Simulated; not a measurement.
# Sr2H2I2, PBEsol: a self-consistent calculation at fixed positions

Program: an electronic-structure code (development build), plane waves with its own PAW datasets. The cell is a known structure type with other elements put in, at an estimated volume, with no exact symmetry. It was generated, and needn't be a real material.

## Input

Lengths are in Å, energies in eV and positions fractional. Keys for the starting density, mixing and convergence are left out.

```yaml
crystal:
  lattice:
    - [4.26099957, 0.06343443, 0.0012962]
    - [0.06343443, 4.22536258, -0.03998716]
    - [0.00250492, -0.07730248, 8.29091427]
  atoms:
    - { symbol: Sr, position: [0.022866, 0.499892, 0.192632] }
    - { symbol: Sr, position: [0.483201, 0.962994, 0.834562] }
    - { symbol: H, position: [0.015806, 0.003065, 0.018041] }
    - { symbol: H, position: [0.504715, 0.434259, 0.025494] }
    - { symbol: I, position: [0.07824, 0.495891, 0.684269] }
    - { symbol: I, position: [0.487941, 0.960069, 0.286827] }
kpoints:
  mp_grid: { grid: [4, 4, 2], shift: [0.0, 0.5, 0.5] }
magnetization:
  spin_polarized: false
scf:
  occupations: { method: fermi_dirac, width: 0.0461 }
  lower_state_search: "off"
hamiltonian:
  pseudopotentials: { kind: paw }
  xc: pbesol
basis:
  ecutwfc: 420
```

## Result

- Free energy: -21886.3580 eV per cell, -3647.7263 eV per atom (its zero depends on the PAW datasets)
- Energy extrapolated to zero smearing: -21886.3580 eV per cell
- Valence electrons: 56
- k-points at the start of the run: 16
- Spin: not polarised

Electrons near each atom are the smooth valence density's integral over a sphere (radii in Å: Sr 1.40, H 0.66, I 1.40). The spheres may overlap, only waves up to 11 Å⁻¹ are summed, and the values aren't ionic charges.

| Atom | Electrons |
|---|---|
| Sr 1 | 8.11 |
| Sr 2 | 8.06 |
| H 3 | 0.62 |
| H 4 | 0.62 |
| I 5 | 15.20 |
| I 6 | 15.24 |

Long-wave Fourier components of the smooth valence density, as its integral over the cell times exp(-iG·r), in electrons:

| h k l | d, Å | Re | Im |
|---|---|---|---|
| 0 0 1 | 8.290 | -0.36 | -1.85 |
| 1 0 0 | 4.260 | -1.52 | -8.78 |
| 0 1 0 | 4.223 | -0.51 | 3.95 |
| 0 0 2 | 4.145 | -25.9 | -2.82 |
| 0 1 -1 | 3.792 | 1.05 | 11.8 |
| 1 0 1 | 3.790 | 1.71 | 12.9 |
| 1 0 -1 | 3.787 | -6.49 | -9.26 |
| 0 1 1 | 3.735 | 4.98 | -12.3 |
| 1 1 0 | 3.045 | -26.4 | 0.63 |
| 0 1 -2 | 2.986 | 1.82 | -21.8 |
| 1 0 2 | 2.972 | -1.40 | -13.3 |
| 1 0 -2 | 2.969 | 4.95 | 22.5 |
| 1 -1 0 | 2.955 | -26.0 | 7.52 |
| 0 1 2 | 2.931 | -2.82 | 15.6 |

This state isn't known to be the ground state.
